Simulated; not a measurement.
# Au6P2O8, a composed functional: a self-consistent calculation at fixed positions

Program: an electronic-structure code (development build), plane waves with its own PAW datasets. The cell is a known structure type with other elements put in, then strained and with its atoms displaced. It was generated, and needn't be a real material.

## Input

Lengths are in Å, energies in eV and positions fractional. Keys for the starting density, mixing and convergence are left out.

```yaml
crystal:
  lattice:
    - [6.233587, -0.017596, -0.042153]
    - [-0.017596, 5.748863, 0.208855]
    - [-0.042153, 0.208855, 6.131008]
  atoms:
    - { symbol: Au, position: [0.242379, 0.992463, 0.512768] }
    - { symbol: Au, position: [0.506456, 0.250937, 0.012345] }
    - { symbol: Au, position: [0.757486, 7.6e-05, 0.487757] }
    - { symbol: Au, position: [0.521682, 0.754614, 0.007633] }
    - { symbol: Au, position: [0.007515, 0.482468, 0.236698] }
    - { symbol: Au, position: [0.986872, 0.542143, 0.741889] }
    - { symbol: P, position: [0.001623, 0.003907, 0.005637] }
    - { symbol: P, position: [0.497858, 0.487623, 0.484881] }
    - { symbol: O, position: [0.153666, 0.141605, 0.141789] }
    - { symbol: O, position: [0.648504, 0.372763, 0.349938] }
    - { symbol: O, position: [0.853802, 0.856338, 0.130403] }
    - { symbol: O, position: [0.335337, 0.635189, 0.368365] }
    - { symbol: O, position: [0.151149, 0.848324, 0.868359] }
    - { symbol: O, position: [0.656853, 0.649379, 0.658771] }
    - { symbol: O, position: [0.84477, 0.150808, 0.863023] }
    - { symbol: O, position: [0.363974, 0.358148, 0.658691] }
kpoints:
  mp_grid: { grid: [3, 3, 3], shift: [0.0, 0.5, 0.0] }
magnetization:
  spin_polarized: false
scf:
  occupations: { method: fermi_dirac, width: 0.0343 }
  lower_state_search: "off"
hamiltonian:
  pseudopotentials: { kind: paw }
  xc: { exchange: { pbe: 0.71, rpbe: 0.29 }, correlation: lyp }
basis:
  ecutwfc: 420
```

## Result

- Free energy: -84886.1875 eV per cell, -5305.3867 eV per atom (its zero depends on the PAW datasets)
- Energy extrapolated to zero smearing: -84886.1820 eV per cell
- Valence electrons: 172
- k-points at the start of the run: 14
- Spin: not polarised

Electrons near each atom are the smooth valence density's integral over a sphere (radii in Å: Au 1.40, P 1.39, O 0.95). The spheres may overlap, only waves up to 11 Å⁻¹ are summed, and the values aren't ionic charges.

| Atom | Electrons |
|---|---|
| Au 1 | 17.62 |
| Au 2 | 17.65 |
| Au 3 | 17.64 |
| Au 4 | 17.64 |
| Au 5 | 17.66 |
| Au 6 | 17.69 |
| P 7 | 10.33 |
| P 8 | 9.89 |
| O 9 | 5.89 |
| O 10 | 5.96 |
| O 11 | 6.00 |
| O 12 | 5.94 |
| O 13 | 5.82 |
| O 14 | 5.68 |
| O 15 | 5.87 |
| O 16 | 5.87 |

Long-wave Fourier components of the smooth valence density, as its integral over the cell times exp(-iG·r), in electrons:

| h k l | d, Å | Re | Im |
|---|---|---|---|
| 1 0 0 | 6.233 | 1.72 | 3.51 |
| 0 0 1 | 6.119 | 2.23 | -1.75 |
| 0 1 0 | 5.738 | 0.15 | 3.30 |
| 1 0 -1 | 4.396 | -9.72 | 1.98 |
| 0 1 1 | 4.341 | -14.3 | -0.69 |
| 1 0 1 | 4.338 | -10.0 | 4.03 |
| 1 -1 0 | 4.233 | -6.40 | -3.78 |
| 1 1 0 | 4.211 | -8.16 | 2.88 |
| 0 1 -1 | 4.046 | -1.74 | -1.35 |
| 1 -1 -1 | 3.585 | -7.60 | -0.26 |
| 1 1 1 | 3.540 | -4.91 | -0.69 |
| 1 1 -1 | 3.402 | -2.59 | -0.05 |
| 1 -1 1 | 3.386 | 7.84 | 0.47 |
| 2 0 0 | 3.116 | 15.4 | -3.24 |

This state isn't known to be the ground state.
